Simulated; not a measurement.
# Bi2Na6, r2SCAN: a self-consistent calculation at fixed positions

Program: an electronic-structure code (development build), plane waves with its own PAW datasets. The cell is a crystal's, with a point defect. It was generated, and needn't be a real material.

## Input

Lengths are in Å, energies in eV and positions fractional. Keys for the starting density, mixing and convergence are left out.

```yaml
crystal:
  lattice:
    - [5.447983, -0.006483, -0.023752]
    - [-2.729606, 4.78868, 0.014221]
    - [-0.042093, 0.004799, 9.664593]
  atoms:
    - { symbol: Bi, position: [0.334115, 0.663753, 0.25177] }
    - { symbol: Na, position: [0.666985, 0.337817, 0.751753] }
    - { symbol: Bi, position: [0.987266, 0.000936, 0.245595] }
    - { symbol: Na, position: [0.009562, 0.999451, 0.745504] }
    - { symbol: Na, position: [0.330136, 0.6708, 0.585399] }
    - { symbol: Na, position: [0.655488, 0.330453, 0.080001] }
    - { symbol: Na, position: [0.3256, 0.653953, 0.922668] }
    - { symbol: Na, position: [0.673657, 0.345308, 0.412645] }
kpoints:
  mp_grid: { grid: [4, 4, 2], shift: [0.0, 0.5, 0.0] }
magnetization:
  spin_polarized: false
scf:
  occupations: { method: fermi_dirac, width: 0.1448 }
  lower_state_search: "off"
hamiltonian:
  pseudopotentials: { kind: paw }
  xc: r2scan
basis:
  ecutwfc: 500
```

## Result

- Free energy: -33754.0217 eV per cell, -4219.2527 eV per atom (its zero depends on the PAW datasets)
- Energy extrapolated to zero smearing: -33753.8954 eV per cell
- Valence electrons: 84
- k-points at the start of the run: 16
- Spin: not polarised

Electrons near each atom are the smooth valence density's integral over a sphere (radii in Å: Bi 1.40, Na 1.40). The spheres may overlap, only waves up to 11 Å⁻¹ are summed, and the values aren't ionic charges.

| Atom | Electrons |
|---|---|
| Bi 1 | 12.88 |
| Na 2 | 8.32 |
| Bi 3 | 12.82 |
| Na 4 | 8.25 |
| Na 5 | 8.26 |
| Na 6 | 8.22 |
| Na 7 | 8.26 |
| Na 8 | 8.22 |

Long-wave Fourier components of the smooth valence density, as the integral over the cell of the density times exp(-iG·r), in electrons:

| h k l | d, Å | Re | Im |
|---|---|---|---|
| 0 0 1 | 9.664 | 0.50 | -11.0 |
| 0 0 2 | 4.832 | -22.6 | -0.69 |
| 0 1 0 | 4.785 | -6.87 | 3.29 |
| 1 -1 0 | 4.739 | -4.97 | 3.44 |
| 1 0 0 | 4.730 | -5.58 | -3.17 |
| 0 1 1 | 4.290 | 2.72 | -2.36 |
| 0 1 -1 | 4.287 | -3.01 | 0.68 |
| 1 -1 -1 | 4.269 | -3.92 | 1.94 |
| 1 0 -1 | 4.260 | 0.98 | 0.90 |
| 1 -1 1 | 4.242 | 4.87 | -1.81 |
| 1 0 1 | 4.236 | -2.02 | -1.42 |
| 0 1 2 | 3.402 | -14.3 | -3.46 |
| 0 1 -2 | 3.399 | -15.4 | 0.65 |
| 1 -1 -2 | 3.397 | -15.2 | -1.17 |

This state isn't known to be the ground state.
